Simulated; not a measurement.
# AgCl2Ca2O2, PBE0: a self-consistent calculation at fixed positions

Program: an electronic-structure code (development build), plane waves with its own PAW datasets. The cell is a known structure type with other elements put in, at an estimated volume. It was generated, and needn't be a real material.

## Input

Lengths are in Å, energies in eV and positions fractional. Keys for the starting density, mixing and convergence are left out.

```yaml
crystal:
  lattice:
    - [0.0, 3.923332, 0.0]
    - [3.923332, 0.0, 0.0]
    - [1.961666, 1.961666, -7.623567]
  atoms:
    - { symbol: Ag, position: [0.5, 0.5, 0.0] }
    - { symbol: Cl, position: [0.31738, 0.31738, 0.36524] }
    - { symbol: Cl, position: [0.68262, 0.68262, 0.63476] }
    - { symbol: Ca, position: [0.10434, 0.10434, 0.79132] }
    - { symbol: Ca, position: [0.89566, 0.89566, 0.20868] }
    - { symbol: O, position: [0.5, 0.0, 0.0] }
    - { symbol: O, position: [0.0, 0.5, 0.0] }
kpoints:
  mp_grid: { grid: [3, 3, 2], shift: [0, 0, 0] }
magnetization:
  spin_polarized: false
scf:
  occupations: { method: fermi_dirac }
hamiltonian:
  pseudopotentials: { kind: paw }
  xc: pbe0
basis:
  ecutwfc: 420
```

## Result

The hybrid ran on the mesh above. Its free energy and density were then corrected to a 5×5×3 mesh, by adding the change that a PBE run showed between the two meshes.

- Free energy: -14531.3205 eV per cell, -2075.9029 eV per atom (its zero depends on the PAW datasets)
- Valence electrons: 65
- k-points at the start of the run: 8
- Spin: not polarised

Electrons near each atom are the smooth valence density's integral over a sphere (radii in Å: Ag 1.40, Cl 1.28, Ca 1.40, O 0.95). The spheres may overlap, only waves up to 11 Å⁻¹ are summed, and the values aren't ionic charges.

| Atom | Electrons |
|---|---|
| Ag 1 | 18.96 |
| Cl 2 | 6.27 |
| Cl 3 | 6.27 |
| Ca 4 | 8.37 |
| Ca 5 | 8.37 |
| O 6 | 5.79 |
| O 7 | 5.79 |

Long-wave Fourier components of the smooth valence density, as its integral over the cell times exp(-iG·r), in electrons:

| h k l | d, Å | Re | Im |
|---|---|---|---|
| 0 0 1 | 7.624 | 25.4 | 0.00 |
| 0 0 2 | 3.812 | 12.2 | 0.00 |
| 0 1 0 | 3.800 | -7.82 | 0.00 |
| 0 1 1 | 3.800 | -7.82 | 0.00 |
| 1 0 0 | 3.800 | -7.82 | 0.00 |
| 1 0 1 | 3.800 | -7.82 | 0.00 |
| 0 1 2 | 3.106 | -10.1 | 0.00 |
| 0 1 -1 | 3.106 | -10.1 | 0.00 |
| 1 0 2 | 3.106 | -10.1 | 0.00 |
| 1 0 -1 | 3.106 | -10.1 | 0.00 |
| 1 1 1 | 2.774 | 20.0 | 0.00 |
| 1 -1 0 | 2.774 | 20.0 | 0.00 |
| 1 1 0 | 2.607 | 1.94 | 0.00 |
| 1 1 2 | 2.607 | 1.94 | 0.00 |

This state isn't known to be the ground state.
